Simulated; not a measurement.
# Ir3Bi, a composed functional: a self-consistent calculation at fixed positions

Program: an electronic-structure code (development build), plane waves with its own PAW datasets. The cell is a known structure type with other elements put in, at an estimated volume. It was generated, and needn't be a real material.

## Input

Lengths are in Å, energies in eV and positions fractional. Keys for the starting density, mixing and convergence are left out.

```yaml
crystal:
  lattice:
    - [4.232048, 0.0, 0.0]
    - [0.0, 4.232048, 0.0]
    - [0.0, 0.0, 4.232048]
  atoms:
    - { symbol: Ir, position: [0.0, 0.5, 0.5] }
    - { symbol: Ir, position: [0.5, 0.0, 0.5] }
    - { symbol: Ir, position: [0.5, 0.5, 0.0] }
    - { symbol: Bi, position: [0.0, 0.0, 0.0] }
kpoints:
  mp_grid: { grid: [4, 4, 4], shift: [0.0, 0.0, 0.0] }
magnetization:
  spin_polarized: false
scf:
  occupations: { method: fermi_dirac, width: 0.0413 }
  lower_state_search: "off"
hamiltonian:
  pseudopotentials: { kind: paw }
  xc: { exchange: { rpw86: 0.56, b88: 0.44 }, correlation: pbe }
basis:
  ecutwfc: 420
```

## Result

- Free energy: -48449.1453 eV per cell, -12112.2863 eV per atom (its zero depends on the PAW datasets)
- Energy extrapolated to zero smearing: -48449.1412 eV per cell
- Valence electrons: 66
- k-points at the start of the run: 10
- Spin: not polarised

Electrons near each atom are the smooth valence density's integral over a sphere (radii in Å: Ir 1.40, Bi 1.40). The spheres may overlap, only waves up to 11 Å⁻¹ are summed, and the values aren't ionic charges.

| Atom | Electrons |
|---|---|
| Ir 1 | 15.72 |
| Ir 2 | 15.72 |
| Ir 3 | 15.72 |
| Bi 4 | 12.84 |

Long-wave Fourier components of the smooth valence density, as its integral over the cell times exp(-iG·r), in electrons:

| h k l | d, Å | Re | Im |
|---|---|---|---|
| 0 0 1 | 4.232 | -2.34 | 0.00 |
| 0 1 0 | 4.232 | -2.34 | 0.00 |
| 1 0 0 | 4.232 | -2.34 | 0.00 |
| 0 1 1 | 2.993 | -2.07 | 0.00 |
| 0 1 -1 | 2.993 | -2.07 | 0.00 |
| 1 0 1 | 2.993 | -2.07 | 0.00 |
| 1 0 -1 | 2.993 | -2.07 | 0.00 |
| 1 1 0 | 2.993 | -2.07 | 0.00 |
| 1 -1 0 | 2.993 | -2.07 | 0.00 |
| 1 1 1 | 2.443 | 29.4 | 0.00 |
| 1 1 -1 | 2.443 | 29.4 | 0.00 |
| 1 -1 1 | 2.443 | 29.4 | 0.00 |
| 1 -1 -1 | 2.443 | 29.4 | 0.00 |
| 0 0 2 | 2.116 | 23.7 | 0.00 |

This state isn't known to be the ground state.
